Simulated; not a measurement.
# CdHgC2, HSE06 with spin-orbit coupling: a self-consistent calculation at fixed positions

Program: an electronic-structure code (development build), plane waves with its own PAW datasets. The cell is a known structure type with other elements put in, at an estimated volume. It was generated, and needn't be a real material.

## Input

Lengths are in Å, energies in eV and positions fractional. Keys for the starting density, mixing and convergence are left out.

```yaml
crystal:
  lattice:
    - [2.9561, 1.719949, 0.0]
    - [2.9561, -1.719949, 0.0]
    - [0.128757, 0.0, -5.853984]
  atoms:
    - { symbol: Cd, position: [0.0, 0.0, 0.0] }
    - { symbol: Hg, position: [0.5, 0.5, 0.5] }
    - { symbol: C, position: [0.3343, 0.3343, 0.2067] }
    - { symbol: C, position: [0.6657, 0.6657, 0.7933] }
kpoints:
  mp_grid: { grid: [4, 4, 2], shift: [0, 0, 0] }
magnetization:
  noncollinear: true
  spin_orbit: true
scf:
  occupations: { method: fermi_dirac }
hamiltonian:
  pseudopotentials: { kind: paw_fr }
  xc: hse06
basis:
  ecutwfc: 420
```

## Result

The hybrid ran on the mesh above. Its free energy and density were then corrected to a 6×6×3 mesh, by adding the change that a PBE run showed between the two meshes.

- Free energy: -22581.6014 eV per cell, -5645.4003 eV per atom (its zero depends on the PAW datasets)
- Valence electrons: 48
- k-points at the start of the run: 14
- Spin: spinor wavefunctions, with every site's spin moment under 0.01 μB

Electrons near each atom are the smooth valence density's integral over a sphere (radii in Å: Cd 1.40, Hg 1.40, C 1.06). The spheres may overlap, only waves up to 11 Å⁻¹ are summed, and the values aren't ionic charges.

| Atom | Electrons |
|---|---|
| Cd 1 | 19.01 |
| Hg 2 | 18.97 |
| C 3 | 3.53 |
| C 4 | 3.53 |

Long-wave Fourier components of the smooth valence density, as its integral over the cell times exp(-iG·r), in electrons:

| h k l | d, Å | Re | Im |
|---|---|---|---|
| 0 0 1 | 5.854 | 2.23 | 0.00 |
| 1 0 0 | 2.973 | -1.29 | 0.00 |
| 0 1 0 | 2.973 | -1.29 | 0.00 |
| 1 1 0 | 2.955 | 23.3 | 0.00 |
| 0 0 2 | 2.927 | 21.7 | 0.00 |
| 0 1 1 | 2.663 | 19.7 | 0.00 |
| 1 0 1 | 2.663 | 19.7 | 0.00 |
| 1 1 1 | 2.662 | 3.83 | 0.00 |
| 1 0 -1 | 2.639 | 26.0 | 0.00 |
| 0 1 -1 | 2.639 | 26.0 | 0.00 |
| 1 1 -1 | 2.615 | -2.58 | 0.00 |
| 1 1 2 | 2.103 | 20.2 | 0.00 |
| 1 0 2 | 2.097 | 1.35 | 0.00 |
| 0 1 2 | 2.097 | 1.35 | 0.00 |

This state isn't known to be the ground state.
